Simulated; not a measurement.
# Pu2, PBEsol: a self-consistent calculation at fixed positions

Program: an electronic-structure code (development build), plane waves with its own PAW datasets. The cell is a known structure type with other elements put in, at an estimated volume. It was generated, and needn't be a real material.

## Input

Lengths are in Å, energies in eV and positions fractional. Keys for the starting density, mixing and convergence are left out.

```yaml
crystal:
  lattice:
    - [1.785784, 3.093067, 0.0]
    - [-1.785784, 3.093067, 0.0]
    - [0.0, 0.0, 5.607445]
  atoms:
    - { symbol: Pu, position: [0.33333, 0.33334, 0.25] }
    - { symbol: Pu, position: [0.66666, 0.66667, 0.75] }
kpoints:
  mp_grid: { grid: [6, 6, 3], shift: [0.0, 0.0, 0.5] }
magnetization:
  spin_polarized: false
scf:
  occupations: { method: fermi_dirac }
  lower_state_search: "off"
hamiltonian:
  pseudopotentials: { kind: paw }
  xc: pbesol
basis:
  ecutwfc: 420
```

## Result

- Free energy: -29754.1570 eV per cell, -14877.0785 eV per atom (its zero depends on the PAW datasets)
- Energy extrapolated to zero smearing: -29753.7452 eV per cell
- Valence electrons: 32
- k-points at the start of the run: 14
- Spin: not polarised

Electrons near each atom are the smooth valence density's integral over a sphere (radii in Å: Pu 1.40). The spheres may overlap, only waves up to 11 Å⁻¹ are summed, and the values aren't ionic charges.

| Atom | Electrons |
|---|---|
| Pu 1 | 13.22 |
| Pu 2 | 13.22 |

Long-wave Fourier components of the smooth valence density, as the integral over the cell of the density times exp(-iG·r), in electrons:

| h k l | d, Å | Re | Im |
|---|---|---|---|
| 0 1 0 | 3.093 | -7.65 | 0.00 |
| 1 0 0 | 3.093 | -7.65 | 0.00 |
| 1 1 0 | 3.093 | -7.65 | 0.00 |
| 0 0 2 | 2.804 | -13.3 | 0.00 |
| 0 1 1 | 2.708 | -11.0 | 0.00 |
| 0 1 -1 | 2.708 | 11.0 | 0.00 |
| 1 0 1 | 2.708 | -11.0 | 0.00 |
| 1 0 -1 | 2.708 | 11.0 | 0.00 |
| 1 1 1 | 2.708 | 11.0 | 0.00 |
| 1 1 -1 | 2.708 | -11.0 | 0.00 |
| 0 1 2 | 2.077 | 3.85 | 0.00 |
| 0 1 -2 | 2.077 | 3.85 | 0.00 |
| 1 0 2 | 2.077 | 3.85 | 0.00 |
| 1 0 -2 | 2.077 | 3.85 | 0.00 |

This state isn't known to be the ground state.
